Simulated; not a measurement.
# AgTb, a composed functional: a self-consistent calculation at fixed positions

Program: an electronic-structure code (development build), plane waves with its own PAW datasets. The cell is a known structure type with other elements put in, at an estimated volume. It was generated, and needn't be a real material.

## Input

Lengths are in Å, energies in eV and positions fractional. Keys for the starting density, mixing and convergence are left out.

```yaml
crystal:
  lattice:
    - [3.721072, 0.0, 0.0]
    - [0.0, 3.721072, 0.0]
    - [0.0, 0.0, 3.721072]
  atoms:
    - { symbol: Ag, position: [0.0, 0.0, 0.0], spin: 0.0 }
    - { symbol: Tb, position: [0.5, 0.5, 0.5], spin: 6.0 }
kpoints:
  mp_grid: { grid: [3, 3, 3], shift: [0, 0, 0] }
magnetization:
  spin_polarized: true
scf:
  occupations: { method: fermi_dirac, width: 0.0922 }
hamiltonian:
  pseudopotentials: { kind: paw }
  xc:
    exchange: pbe
    correlation: pbe
    exx: { coeff: 0.355, omega: 0.149 }
basis:
  ecutwfc: 420
```

## Result

The hybrid ran on the mesh above. Its free energy and density were then corrected to a 5×5×5 mesh, by adding the change that a PBE run showed between the two meshes.

- Free energy: -17542.2513 eV per cell, -8771.1257 eV per atom (its zero depends on the PAW datasets)
- Valence electrons: 38
- Spin: collinear
- Total spin moment of the cell: about 7.5 μB

Electrons near each atom are the smooth valence density's integral over a sphere (radii in Å: Ag 1.40, Tb 1.40). The spheres may overlap, only waves up to 11 Å⁻¹ are summed, and the values aren't ionic charges. The spin moments are the program's own, from other spheres that don't overlap.

| Atom | Electrons | Spin moment, μB |
|---|---|---|
| Ag 1 | 18.11 | 0.30 |
| Tb 2 | 16.59 | 6.70 |

Long-wave Fourier components of the smooth valence density, as its integral over the cell times exp(-iG·r), in electrons:

| h k l | d, Å | Re | Im |
|---|---|---|---|
| 0 0 1 | 3.721 | 1.26 | 0.00 |
| 0 1 0 | 3.721 | 1.26 | 0.00 |
| 1 0 0 | 3.721 | 1.26 | 0.00 |
| 0 1 1 | 2.631 | 21.6 | 0.00 |
| 0 1 -1 | 2.631 | 21.6 | 0.00 |
| 1 0 1 | 2.631 | 21.6 | 0.00 |
| 1 0 -1 | 2.631 | 21.6 | 0.00 |
| 1 1 0 | 2.631 | 21.6 | 0.00 |
| 1 -1 0 | 2.631 | 21.6 | 0.00 |
| 1 1 1 | 2.148 | 0.75 | 0.00 |
| 1 1 -1 | 2.148 | 0.75 | 0.00 |
| 1 -1 1 | 2.148 | 0.75 | 0.00 |
| 1 -1 -1 | 2.148 | 0.75 | 0.00 |
| 0 0 2 | 1.861 | 14.4 | 0.00 |

This state isn't known to be the ground state. An open f shell has many self-consistent states, and a run often ends in a higher one.
